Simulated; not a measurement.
# Ce2Te2, r2SCAN +U: a self-consistent calculation at fixed positions

Program: an electronic-structure code (development build), plane waves with its own PAW datasets. The cell matches entry 9008617 of the Crystallography Open Database, at 0.983 times its volume per atom.

## Input

Lengths are in Å, energies in eV and positions fractional. Keys for the starting density, mixing and convergence are left out.

```yaml
crystal:
  lattice:
    - [0.0, 3.15531561, 3.15531561]
    - [6.31063121, 0.0, 6.31063121]
    - [3.15531561, 3.15531561, 0.0]
  atoms:
    - { symbol: Ce, position: [0.0, 0.0, 0.0] }
    - { symbol: Ce, position: [0.0, 0.5, 0.0] }
    - { symbol: Te, position: [0.5, 0.25, 0.5] }
    - { symbol: Te, position: [0.5, 0.75, 0.5] }
kpoints:
  mp_grid: { grid: [5, 3, 5], shift: [0.0, 0.5, 0.0] }
magnetization:
  spin_polarized: true
scf:
  occupations: { method: fermi_dirac }
hamiltonian:
  pseudopotentials: { kind: paw }
  xc: r2scan
  hubbard:
    projectors: all-electron-ortho-atomic
    sites: [{ species: Ce, l: f, u_eff: 4.89 }]
basis:
  ecutwfc: 500
```

## Result

- Free energy: -27175.0420 eV per cell, -6793.7605 eV per atom (its zero depends on the PAW datasets)
- Energy extrapolated to zero smearing: -27175.0087 eV per cell
- Valence electrons: 56
- k-points at the start of the run: 38 (the crystal's symmetry wasn't imposed)
- Spin: collinear
- Total spin moment of the cell: about 0.0 μB

Electrons near each atom are the smooth valence density's integral over a sphere (radii in Å: Ce 1.40, Te 1.40). The spheres may overlap, only waves up to 11 Å⁻¹ are summed, and the values aren't ionic charges. The spin moments are the program's own, from other spheres that don't overlap.

| Atom | Electrons | Spin moment, μB |
|---|---|---|
| Ce 1 | 9.31 | -1.06 |
| Ce 2 | 9.31 | 1.06 |
| Te 3 | 14.33 | 0.00 |
| Te 4 | 14.33 | 0.00 |

Long-wave Fourier components of the smooth valence density, as its integral over the cell times exp(-iG·r), in electrons:

| h k l | d, Å | Re | Im |
|---|---|---|---|
| 0 0 1 | 3.643 | -9.92 | 0.00 |
| 1 0 0 | 3.643 | -9.92 | 0.00 |
| 1 2 1 | 3.643 | -9.92 | 0.00 |
| 0 2 0 | 3.643 | -9.92 | 0.00 |
| 1 0 1 | 3.155 | 29.5 | 0.00 |
| 1 2 0 | 3.155 | 29.5 | 0.00 |
| 0 2 1 | 3.155 | 29.5 | 0.00 |
| 2 2 1 | 2.231 | 18.4 | 0.00 |
| 1 0 -1 | 2.231 | 18.4 | 0.00 |
| 1 2 2 | 2.231 | 18.4 | 0.00 |
| 0 2 -1 | 2.231 | 18.4 | 0.00 |
| 1 -2 0 | 2.231 | 18.4 | 0.00 |
| 1 4 1 | 2.231 | 18.4 | 0.00 |
| 2 2 2 | 1.903 | -8.63 | 0.00 |

This state isn't known to be the ground state. An open f shell has many self-consistent states, and a run often ends in a higher one.
